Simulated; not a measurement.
# F6V2, PBEsol with spin-orbit coupling: a self-consistent calculation at fixed positions

Program: an electronic-structure code (development build), plane waves with its own PAW datasets. The cell is a known structure type with other elements put in, at an estimated volume. It was generated, and needn't be a real material.

## Input

Lengths are in Å, energies in eV and positions fractional. Keys for the starting density, mixing and convergence are left out.

```yaml
crystal:
  lattice:
    - [5.410954, 0.0, 0.0]
    - [-2.705477, 4.686025, 0.0]
    - [-2.705477, 1.562005, 4.528251]
  atoms:
    - { symbol: F, position: [0.8103, 0.75, 0.75] }
    - { symbol: F, position: [0.25, 0.3103, 0.75] }
    - { symbol: F, position: [0.6897, 0.1897, 0.75] }
    - { symbol: F, position: [0.1897, 0.25, 0.25] }
    - { symbol: F, position: [0.75, 0.6897, 0.25] }
    - { symbol: F, position: [0.3103, 0.8103, 0.25] }
    - { symbol: V, position: [0.0, 0.0, 0.0], spin: 2, spin_axis: [1.0, 0.0, 0.0] }
    - { symbol: V, position: [0.5, 0.5, 0.5], spin: 2, spin_axis: [1.0, 0.0, 0.0] }
kpoints:
  mp_grid: { grid: [4, 4, 4], shift: [0.0, 0.0, 0.5] }
magnetization:
  noncollinear: true
  spin_orbit: true
scf:
  occupations: { method: fermi_dirac }
hamiltonian:
  pseudopotentials: { kind: paw_fr }
  xc: pbesol
basis:
  ecutwfc: 420
```

## Result

- Free energy: -10579.4324 eV per cell, -1322.4290 eV per atom (its zero depends on the PAW datasets)
- Energy extrapolated to zero smearing: -10579.3368 eV per cell
- Valence electrons: 68
- k-points at the start of the run: 20
- Spin: spinor wavefunctions
- Total spin moment of the cell: about (4.0, 0.0, 0.0) μB

Electrons near each atom are the smooth valence density's integral over a sphere (radii in Å: F 0.96, V 1.40). The spheres may overlap, only waves up to 11 Å⁻¹ are summed, and the values aren't ionic charges. The spin moments are the program's own, under a smooth weight round each atom that overlaps its neighbours', so an atom can show some of a neighbour's spin and they needn't add up to the total.

| Atom | Electrons | Spin moment (x, y, z), μB |
|---|---|---|
| F 1 | 6.72 | 0.20, 0.00, 0.00 |
| F 2 | 6.72 | 0.20, 0.00, 0.00 |
| F 3 | 6.72 | 0.20, 0.00, 0.00 |
| F 4 | 6.72 | 0.20, 0.00, 0.00 |
| F 5 | 6.72 | 0.20, 0.00, 0.00 |
| F 6 | 6.72 | 0.20, 0.00, 0.00 |
| V 7 | 12.74 | 1.70, 0.00, 0.00 |
| V 8 | 12.74 | 1.70, 0.00, 0.00 |

Long-wave Fourier components of the smooth valence density, as its integral over the cell times exp(-iG·r), in electrons:

| h k l | d, Å | Re | Im |
|---|---|---|---|
| 1 0 -1 | 3.857 | 29.2 | 0.00 |
| 1 -1 0 | 3.857 | 29.2 | 0.00 |
| 0 1 1 | 3.857 | 29.2 | 0.00 |
| 0 1 -1 | 2.750 | 6.47 | 0.00 |
| 1 0 1 | 2.750 | 6.47 | 0.00 |
| 1 -1 -2 | 2.750 | 6.47 | 0.00 |
| 1 1 0 | 2.705 | 3.57 | 0.00 |
| 1 -2 -1 | 2.705 | 3.57 | 0.00 |
| 2 -1 -1 | 2.705 | 3.57 | 0.00 |
| 1 1 -1 | 2.322 | 13.1 | 0.00 |
| 1 -2 0 | 2.322 | -13.1 | 0.00 |
| 2 -1 0 | 2.322 | 13.1 | 0.00 |
| 2 -1 -2 | 2.322 | -13.1 | 0.00 |
| 1 1 1 | 2.322 | -13.1 | 0.00 |

This state isn't known to be the ground state.
